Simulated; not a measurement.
# Au3Er2Si4, PBE: a self-consistent calculation at fixed positions

Program: an electronic-structure code (development build), plane waves with its own PAW datasets. The cell is a crystal's, with a point defect. It was generated, and needn't be a real material.

## Input

Lengths are in Å, energies in eV and positions fractional. Keys for the starting density, mixing and convergence are left out.

```yaml
crystal:
  lattice:
    - [-2.110864, 6.376103, 5.018022]
    - [4.235945, -0.011557, 0.020401]
    - [2.08775, 2.126512, -5.0291]
  atoms:
    - { symbol: Au, position: [0.369785, 0.269992, 0.886554] }
    - { symbol: Au, position: [0.901621, 0.200843, 0.399421] }
    - { symbol: Au, position: [0.628864, 0.751342, 0.082024] }
    - { symbol: Er, position: [0.994281, 0.086643, 0.984215] }
    - { symbol: Er, position: [0.495893, 0.001653, 0.483141] }
    - { symbol: Si, position: [0.188664, 0.386637, 0.402496] }
    - { symbol: Si, position: [0.677276, 0.412626, 0.946414] }
    - { symbol: Si, position: [0.290896, 0.609498, 0.03181] }
    - { symbol: Si, position: [0.783675, 0.574247, 0.614549] }
kpoints:
  mp_grid: { grid: [3, 5, 4], shift: [0.0, 0.0, 0.0] }
magnetization:
  spin_polarized: false
scf:
  occupations: { method: fermi_dirac }
  lower_state_search: "off"
hamiltonian:
  pseudopotentials: { kind: paw }
  xc: pbe
basis:
  ecutwfc: 420
```

## Result

- Free energy: -66165.7252 eV per cell, -7351.7472 eV per atom (its zero depends on the PAW datasets)
- Energy extrapolated to zero smearing: -66165.1504 eV per cell
- Valence electrons: 117
- k-points at the start of the run: 31
- Spin: not polarised

Electrons near each atom are the smooth valence density's integral over a sphere (radii in Å: Au 1.40, Er 1.40, Si 1.40). The spheres may overlap, only waves up to 11 Å⁻¹ are summed, and the values aren't ionic charges.

| Atom | Electrons |
|---|---|
| Au 1 | 18.18 |
| Au 2 | 17.99 |
| Au 3 | 18.24 |
| Er 4 | 19.99 |
| Er 5 | 19.94 |
| Si 6 | 3.41 |
| Si 7 | 4.42 |
| Si 8 | 3.67 |
| Si 9 | 3.43 |

Long-wave Fourier components of the smooth valence density, as its integral over the cell times exp(-iG·r), in electrons:

| h k l | d, Å | Re | Im |
|---|---|---|---|
| 1 0 0 | 7.826 | -10.1 | 10.2 |
| 0 0 1 | 5.276 | 14.0 | -6.41 |
| 1 0 -1 | 5.036 | -8.32 | 0.74 |
| 1 0 1 | 3.920 | 19.4 | -9.81 |
| 0 1 0 | 3.918 | 27.5 | -22.4 |
| 2 0 0 | 3.913 | 30.6 | 14.2 |
| 1 -1 -1 | 3.891 | 29.3 | -7.12 |
| 1 -1 0 | 3.740 | 14.3 | 22.8 |
| 0 1 1 | 3.713 | 0.62 | -0.11 |
| 2 0 -1 | 3.637 | 3.21 | -8.13 |
| 1 1 0 | 3.307 | -8.91 | -14.7 |
| 2 -1 -1 | 3.293 | -20.0 | -2.84 |
| 2 -1 0 | 3.009 | -2.03 | 15.3 |
| 1 1 1 | 2.993 | -2.82 | -4.19 |

This state isn't known to be the ground state.
